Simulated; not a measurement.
# NaBeH3, a composed functional: a self-consistent calculation at fixed positions

Program: an electronic-structure code (development build), plane waves with its own PAW datasets. The cell matches entry 4343940 of the Crystallography Open Database, at 1.019 times its volume per atom.

## Input

Lengths are in Å, energies in eV and positions fractional. Keys for the starting density, mixing and convergence are left out.

```yaml
crystal:
  lattice:
    - [3.286933, 0.0, 0.0]
    - [0.0, 3.286933, 0.0]
    - [0.0, 0.0, 3.286933]
  atoms:
    - { symbol: Na, position: [0.5, 0.5, 0.5] }
    - { symbol: Be, position: [0.0, 0.0, 0.0] }
    - { symbol: H, position: [0.0, 0.0, 0.5] }
    - { symbol: H, position: [0.5, 0.0, 0.0] }
    - { symbol: H, position: [0.0, 0.5, 0.0] }
kpoints:
  mp_grid: { grid: [6, 6, 6], shift: [0.5, 0.5, 0.5] }
magnetization:
  spin_polarized: false
scf:
  occupations: { method: methfessel_paxton, width: 0.1253 }
  lower_state_search: "off"
hamiltonian:
  pseudopotentials: { kind: paw }
  xc: { exchange: { pbe: 0.61, rpbe: 0.39 }, correlation: vwn5 }
basis:
  ecutwfc: 420
```

## Result

- Free energy: -1645.3658 eV per cell, -329.0732 eV per atom (its zero depends on the PAW datasets)
- Energy extrapolated to zero smearing: -1645.3658 eV per cell
- Valence electrons: 14
- k-points at the start of the run: 10
- Spin: not polarised

Electrons near each atom are the smooth valence density's integral over a sphere (radii in Å: Na 1.40, Be 1.31, H 0.66). The spheres may overlap, only waves up to 11 Å⁻¹ are summed, and the values aren't ionic charges.

| Atom | Electrons |
|---|---|
| Na 1 | 8.42 |
| Be 2 | 2.17 |
| H 3 | 0.75 |
| H 4 | 0.75 |
| H 5 | 0.75 |

Long-wave Fourier components of the smooth valence density, as its integral over the cell times exp(-iG·r), in electrons:

| h k l | d, Å | Re | Im |
|---|---|---|---|
| 0 0 1 | 3.287 | -5.41 | 0.00 |
| 0 1 0 | 3.287 | -5.41 | 0.00 |
| 1 0 0 | 3.287 | -5.41 | 0.00 |
| 0 1 1 | 2.324 | 5.42 | 0.00 |
| 0 1 -1 | 2.324 | 5.42 | 0.00 |
| 1 0 1 | 2.324 | 5.42 | 0.00 |
| 1 0 -1 | 2.324 | 5.42 | 0.00 |
| 1 1 0 | 2.324 | 5.42 | 0.00 |
| 1 -1 0 | 2.324 | 5.42 | 0.00 |
| 1 1 1 | 1.898 | -6.59 | 0.00 |
| 1 1 -1 | 1.898 | -6.59 | 0.00 |
| 1 -1 1 | 1.898 | -6.59 | 0.00 |
| 1 -1 -1 | 1.898 | -6.59 | 0.00 |
| 0 0 2 | 1.643 | 5.56 | 0.00 |

This state isn't known to be the ground state.
